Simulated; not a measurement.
# Sb2O2As2, PBE: a self-consistent calculation at fixed positions

Program: an electronic-structure code (development build), plane waves with its own PAW datasets. The cell is a known structure type with other elements put in, at an estimated volume. It was generated, and needn't be a real material.

## Input

Lengths are in Å, energies in eV and positions fractional. Keys for the starting density, mixing and convergence are left out.

```yaml
crystal:
  lattice:
    - [3.568123, 0.0, 0.0]
    - [0.0, 3.568123, 0.0]
    - [0.0, 0.0, 8.178705]
  atoms:
    - { symbol: Sb, position: [0.25, 0.25, 0.13358] }
    - { symbol: Sb, position: [0.75, 0.75, 0.86642] }
    - { symbol: O, position: [0.25, 0.75, 0.0] }
    - { symbol: O, position: [0.75, 0.25, 0.0] }
    - { symbol: As, position: [0.25, 0.25, 0.66586] }
    - { symbol: As, position: [0.75, 0.75, 0.33414] }
kpoints:
  mp_grid: { grid: [5, 5, 3], shift: [0.5, 0.5, 0.0] }
magnetization:
  spin_polarized: false
scf:
  occupations: { method: fermi_dirac }
  lower_state_search: "off"
hamiltonian:
  pseudopotentials: { kind: paw }
  xc: pbe
basis:
  ecutwfc: 420
```

## Result

- Free energy: -23810.5806 eV per cell, -3968.4301 eV per atom (its zero depends on the PAW datasets)
- Energy extrapolated to zero smearing: -23810.5018 eV per cell
- Valence electrons: 72
- k-points at the start of the run: 12
- Spin: not polarised

Electrons near each atom are the smooth valence density's integral over a sphere (radii in Å: Sb 1.40, O 0.95, As 1.40). The spheres may overlap, only waves up to 11 Å⁻¹ are summed, and the values aren't ionic charges.

| Atom | Electrons |
|---|---|
| Sb 1 | 13.35 |
| Sb 2 | 13.35 |
| O 3 | 5.87 |
| O 4 | 5.87 |
| As 5 | 13.74 |
| As 6 | 13.74 |

Long-wave Fourier components of the smooth valence density, as its integral over the cell times exp(-iG·r), in electrons:

| h k l | d, Å | Re | Im |
|---|---|---|---|
| 0 0 1 | 8.179 | 15.5 | 0.00 |
| 0 0 2 | 4.089 | -4.00 | 0.00 |
| 0 1 1 | 3.270 | 4.23 | 0.00 |
| 0 1 -1 | 3.270 | -4.23 | 0.00 |
| 1 0 1 | 3.270 | 4.23 | 0.00 |
| 1 0 -1 | 3.270 | -4.23 | 0.00 |
| 0 0 3 | 2.726 | 13.5 | 0.00 |
| 0 1 2 | 2.689 | -32.0 | 0.00 |
| 0 1 -2 | 2.689 | 32.0 | 0.00 |
| 1 0 2 | 2.689 | -32.0 | 0.00 |
| 1 0 -2 | 2.689 | 32.0 | 0.00 |
| 1 1 0 | 2.523 | -24.9 | 0.00 |
| 1 -1 0 | 2.523 | 24.9 | 0.00 |
| 1 1 1 | 2.411 | 6.50 | 0.00 |

This state isn't known to be the ground state.
